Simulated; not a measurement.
# SbP2O9CsS2La, PBE: a self-consistent calculation at fixed positions

Program: an electronic-structure code (development build), plane waves with its own PAW datasets. The cell is a stack of two films. It was generated, and needn't be a real material.

## Input

Lengths are in Å, energies in eV and positions fractional. Keys for the starting density, mixing and convergence are left out.

```yaml
crystal:
  lattice:
    - [4.357156, -0.02074, 0.013629]
    - [-2.160613, -3.784118, -0.009553]
    - [0.053713, 0.012465, 17.227182]
  atoms:
    - { symbol: Sb, position: [0.835847, 0.521477, 0.282494] }
    - { symbol: P, position: [0.456872, 0.808281, 0.412205] }
    - { symbol: P, position: [0.14194, 0.190761, 0.153516] }
    - { symbol: O, position: [0.479798, 0.827029, 0.521504] }
    - { symbol: O, position: [0.151868, 0.183238, 0.056499] }
    - { symbol: O, position: [0.889153, 0.901888, 0.202631] }
    - { symbol: O, position: [0.078388, 0.437922, 0.185507] }
    - { symbol: O, position: [0.429334, 0.210311, 0.203082] }
    - { symbol: O, position: [0.764213, 0.176709, 0.359821] }
    - { symbol: O, position: [0.527217, 0.583318, 0.374076] }
    - { symbol: O, position: [0.155459, 0.793236, 0.361174] }
    - { symbol: Cs, position: [0.791951, 0.526486, 0.62117] }
    - { symbol: S, position: [0.046839, 0.292641, 0.948098] }
    - { symbol: S, position: [0.382862, 0.915616, 0.80973] }
    - { symbol: La, position: [0.733612, 0.635365, 0.878077] }
    - { symbol: O, position: [0.072094, 0.285555, 0.73128] }
kpoints:
  mp_grid: { grid: [5, 5, 1], shift: [0.0, 0.0, 0.0] }
magnetization:
  spin_polarized: false
scf:
  occupations: { method: fermi_dirac }
  lower_state_search: "off"
hamiltonian:
  pseudopotentials: { kind: paw }
  xc: pbe
basis:
  ecutwfc: 420
```

## Result

- Free energy: -26818.2355 eV per cell, -1676.1397 eV per atom (its zero depends on the PAW datasets)
- Energy extrapolated to zero smearing: -26818.0951 eV per cell
- Valence electrons: 111
- k-points at the start of the run: 13
- Spin: not polarised

Electrons near each atom are the smooth valence density's integral over a sphere (radii in Å: Sb 1.40, P 1.39, O 0.95, Cs 1.40, S 1.32, La 1.40). The spheres may overlap, only waves up to 11 Å⁻¹ are summed, and the values aren't ionic charges.

| Atom | Electrons |
|---|---|
| Sb 1 | 13.54 |
| P 2 | 8.79 |
| P 3 | 10.91 |
| O 4 | 5.47 |
| O 5 | 5.66 |
| O 6 | 6.02 |
| O 7 | 6.16 |
| O 8 | 5.98 |
| O 9 | 5.82 |
| O 10 | 6.17 |
| O 11 | 5.99 |
| Cs 12 | 6.70 |
| S 13 | 5.30 |
| S 14 | 5.23 |
| La 15 | 8.29 |
| O 16 | 5.28 |

Long-wave Fourier components of the smooth valence density, as its integral over the cell times exp(-iG·r), in electrons:

| h k l | d, Å | Re | Im |
|---|---|---|---|
| 0 0 1 | 17.227 | -2.27 | -25.8 |
| 0 0 2 | 8.614 | -22.5 | 13.8 |
| 0 0 3 | 5.742 | 0.38 | 10.0 |
| 0 0 4 | 4.307 | -7.88 | 1.59 |
| 0 1 0 | 3.794 | -11.0 | -1.42 |
| 1 0 0 | 3.794 | 10.2 | 6.11 |
| 1 -1 0 | 3.763 | 0.54 | -1.61 |
| 1 0 1 | 3.709 | 16.2 | -13.4 |
| 0 1 -1 | 3.707 | 4.96 | -18.4 |
| 0 1 1 | 3.704 | 0.63 | -10.8 |
| 1 0 -1 | 3.702 | 8.87 | -2.22 |
| 1 -1 1 | 3.681 | 6.06 | 1.73 |
| 1 -1 -1 | 3.672 | 22.8 | -0.50 |
| 1 0 2 | 3.478 | -20.6 | -15.2 |

This state isn't known to be the ground state.
